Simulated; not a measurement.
# CdGa2Se4, a composed functional: a self-consistent calculation at fixed positions

Program: an electronic-structure code (development build), plane waves with its own PAW datasets. The cell is a known structure type with other elements put in, at an estimated volume, with no exact symmetry. It was generated, and needn't be a real material.

## Input

Lengths are in Å, energies in eV and positions fractional. Keys for the starting density, mixing and convergence are left out.

```yaml
crystal:
  lattice:
    - [-0.04969509, 5.6163546, 0.08807378]
    - [5.72936839, -0.04969509, -0.04888318]
    - [2.88721169, 2.69797357, -5.58513087]
  atoms:
    - { symbol: Cd, position: [0.998644, 0.015625, 0.009262] }
    - { symbol: Ga, position: [0.75057, 0.247071, 0.51082] }
    - { symbol: Ga, position: [0.486656, 0.498329, 0.014281] }
    - { symbol: Se, position: [0.389954, 0.412173, 0.72312] }
    - { symbol: Se, position: [0.582936, 0.133297, 0.284038] }
    - { symbol: Se, position: [0.881796, 0.884252, 0.687809] }
    - { symbol: Se, position: [0.134271, 0.610529, 0.271734] }
kpoints:
  mp_grid: { grid: [4, 4, 3], shift: [0.5, 0.5, 0.0] }
magnetization:
  spin_polarized: false
scf:
  occupations: { method: cold, width: 0.0109 }
  lower_state_search: "off"
hamiltonian:
  pseudopotentials: { kind: paw }
  xc: { exchange: rpbe, correlation: lyp }
basis:
  ecutwfc: 420
```

## Result

- Free energy: -37740.9595 eV per cell, -5391.5656 eV per atom (its zero depends on the PAW datasets)
- Energy extrapolated to zero smearing: -37740.9595 eV per cell
- Valence electrons: 110
- k-points at the start of the run: 24
- Spin: not polarised

Electrons near each atom are the smooth valence density's integral over a sphere (radii in Å: Cd 1.40, Ga 1.40, Se 1.40). The spheres may overlap, only waves up to 11 Å⁻¹ are summed, and the values aren't ionic charges.

| Atom | Electrons |
|---|---|
| Cd 1 | 18.73 |
| Ga 2 | 12.31 |
| Ga 3 | 12.08 |
| Se 4 | 15.09 |
| Se 5 | 15.13 |
| Se 6 | 15.14 |
| Se 7 | 15.12 |

Long-wave Fourier components of the smooth valence density, as its integral over the cell times exp(-iG·r), in electrons:

| h k l | d, Å | Re | Im |
|---|---|---|---|
| 0 0 1 | 5.602 | 4.72 | -2.05 |
| 0 1 1 | 5.135 | 1.24 | 7.42 |
| 1 0 0 | 5.082 | 2.78 | 7.36 |
| 0 1 0 | 5.066 | 3.28 | -12.3 |
| 1 0 1 | 4.958 | 0.89 | -12.3 |
| 1 -1 0 | 4.044 | 16.2 | 2.55 |
| 1 1 1 | 3.975 | 16.0 | -4.66 |
| 1 -1 -1 | 3.333 | 34.3 | -39.9 |
| 1 1 0 | 3.258 | 35.0 | 44.8 |
| 1 -1 1 | 3.228 | 26.9 | 43.5 |
| 1 1 2 | 3.227 | 34.6 | -47.4 |
| 1 0 -1 | 3.154 | 7.53 | -12.8 |
| 0 1 2 | 3.152 | 12.7 | -11.5 |
| 0 1 -1 | 3.105 | 3.93 | 6.92 |

This state isn't known to be the ground state.
